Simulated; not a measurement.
# ClBiO, B3LYP: a self-consistent calculation at fixed positions

Program: an electronic-structure code (development build), plane waves with its own PAW datasets. The system is an isolated atom, molecule or cluster in a periodic box.

## Input

Lengths are in Å, energies in eV and positions fractional. Keys for the starting density, mixing and convergence are left out.

```yaml
crystal:
  lattice:
    - [13.910383, 0.0, 0.0]
    - [0.0, 13.908095, 0.0]
    - [0.0, 0.0, 12.795368]
  atoms:
    - { symbol: Cl, position: [0.401207543, 0.59872646, 0.43616962] }
    - { symbol: Bi, position: [0.598792457, 0.537638848, 0.56383038] }
    - { symbol: O, position: [0.535237703, 0.40127354, 0.509966445] }
kpoints:
  mp_grid: { grid: [1, 1, 1], shift: [0, 0, 0] }
magnetization:
  spin_polarized: false
scf:
  occupations: { method: fermi_dirac }
hamiltonian:
  pseudopotentials: { kind: paw }
  xc: b3lyp
basis:
  ecutwfc: 420
```

## Result

- Free energy: -14061.7530 eV per cell, -4687.2510 eV per atom (its zero depends on the PAW datasets)
- Valence electrons: 28
- k-points at the start of the run: 1
- Spin: not polarised

Electrons near each atom are the smooth valence density's integral over a sphere (radii in Å: Cl 1.28, Bi 1.40, O 0.95). The spheres may overlap, only waves up to 11 Å⁻¹ are summed, and the values aren't ionic charges.

| Atom | Electrons |
|---|---|
| Cl 1 | 6.01 |
| Bi 2 | 12.49 |
| O 3 | 5.31 |

Long-wave Fourier components of the smooth valence density, as its integral over the cell times exp(-iG·r), in electrons:

| h k l | d, Å | Re | Im |
|---|---|---|---|
| 1 0 0 | 13.910 | -23.1 | 5.19 |
| 0 1 0 | 13.908 | -24.2 | 3.70 |
| 0 0 1 | 12.795 | -25.4 | 2.94 |
| 1 1 0 | 9.835 | 21.3 | -7.65 |
| 1 -1 0 | 9.835 | 18.6 | -3.04 |
| 1 0 1 | 9.417 | 16.4 | -7.13 |
| 1 0 -1 | 9.417 | 25.7 | -2.37 |
| 0 1 1 | 9.416 | 22.5 | -6.10 |
| 0 1 -1 | 9.416 | 21.4 | 0.21 |
| 1 1 1 | 7.798 | -15.8 | 7.62 |
| 1 1 -1 | 7.798 | -23.0 | 5.54 |
| 1 -1 1 | 7.798 | -12.3 | 7.17 |
| 1 -1 -1 | 7.798 | -21.5 | -0.88 |
| 2 0 0 | 6.955 | 11.6 | -8.30 |

This state isn't known to be the ground state.
